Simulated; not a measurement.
# F12Sb2Ba, RPBE: a self-consistent calculation at fixed positions

Program: an electronic-structure code (development build), plane waves with its own PAW datasets. The cell is a slab in vacuum. It was generated, and needn't be a real material.

## Input

Lengths are in Å, energies in eV and positions fractional. Keys for the starting density, mixing and convergence are left out.

```yaml
crystal:
  lattice:
    - [8.929666, 0.0, 0.0]
    - [-1.166922, -4.96297, 0.0]
    - [0.0, 0.0, 16.826488]
  atoms:
    - { symbol: F, position: [0.479401, 0.67747, 0.050598] }
    - { symbol: Sb, position: [0.258012, 0.152052, 0.190044] }
    - { symbol: Sb, position: [0.816161, 0.94337, 0.119496] }
    - { symbol: F, position: [0.763308, 0.890303, 0.021654] }
    - { symbol: F, position: [0.404041, 0.443903, 0.167147] }
    - { symbol: F, position: [0.965944, 0.227214, 0.089049] }
    - { symbol: F, position: [0.688888, 0.154041, 0.124024] }
    - { symbol: F, position: [0.676333, 0.666477, 0.137394] }
    - { symbol: F, position: [0.120341, 0.877819, 0.214573] }
    - { symbol: F, position: [0.200369, 0.077191, 0.092944] }
    - { symbol: F, position: [0.95098, 0.757795, 0.099966] }
    - { symbol: F, position: [0.128383, 0.348578, 0.205021] }
    - { symbol: F, position: [0.877787, 0.003757, 0.208996] }
    - { symbol: Ba, position: [0.858763, 0.488953, 0.211519] }
    - { symbol: F, position: [0.396833, 0.958836, 0.179794] }
kpoints:
  mp_grid: { grid: [2, 4, 1], shift: [0.0, 0.5, 0.0] }
magnetization:
  spin_polarized: false
scf:
  occupations: { method: methfessel_paxton, width: 0.1163 }
  lower_state_search: "off"
hamiltonian:
  pseudopotentials: { kind: paw }
  xc: rpbe
basis:
  ecutwfc: 420
```

## Result

- Free energy: -28657.3221 eV per cell, -1910.4881 eV per atom (its zero depends on the PAW datasets)
- Energy extrapolated to zero smearing: -28657.3273 eV per cell
- Valence electrons: 124
- k-points at the start of the run: 4
- Spin: not polarised

Electrons near each atom are the smooth valence density's integral over a sphere (radii in Å: F 0.96, Sb 1.40, Ba 1.40). The spheres may overlap, only waves up to 11 Å⁻¹ are summed, and the values aren't ionic charges.

| Atom | Electrons |
|---|---|
| F 1 | 6.51 |
| Sb 2 | 16.27 |
| Sb 3 | 17.76 |
| F 4 | 6.89 |
| F 5 | 6.78 |
| F 6 | 6.85 |
| F 7 | 6.89 |
| F 8 | 6.95 |
| F 9 | 6.95 |
| F 10 | 6.88 |
| F 11 | 6.93 |
| F 12 | 6.92 |
| F 13 | 7.07 |
| Ba 14 | 7.52 |
| F 15 | 6.82 |

Long-wave Fourier components of the smooth valence density, as the integral over the cell of the density times exp(-iG·r), in electrons:

| h k l | d, Å | Re | Im |
|---|---|---|---|
| 0 0 1 | 16.826 | 70.8 | -89.8 |
| 1 0 0 | 8.693 | 16.7 | 7.56 |
| 0 0 2 | 8.413 | -22.6 | -86.2 |
| 1 0 1 | 7.723 | 4.35 | -2.09 |
| 1 0 -1 | 7.723 | 8.10 | 26.9 |
| 1 0 2 | 6.045 | -0.83 | 7.89 |
| 1 0 -2 | 6.045 | -15.8 | 26.5 |
| 0 0 3 | 5.609 | -53.9 | -18.6 |
| 0 1 0 | 4.963 | 28.3 | -0.03 |
| 1 -1 0 | 4.810 | 32.1 | 7.97 |
| 0 1 1 | 4.760 | 12.5 | -13.5 |
| 0 1 -1 | 4.760 | 24.4 | 23.9 |
| 1 0 3 | 4.713 | 13.7 | 9.55 |
| 1 0 -3 | 4.713 | -26.2 | 5.69 |

This state isn't known to be the ground state.
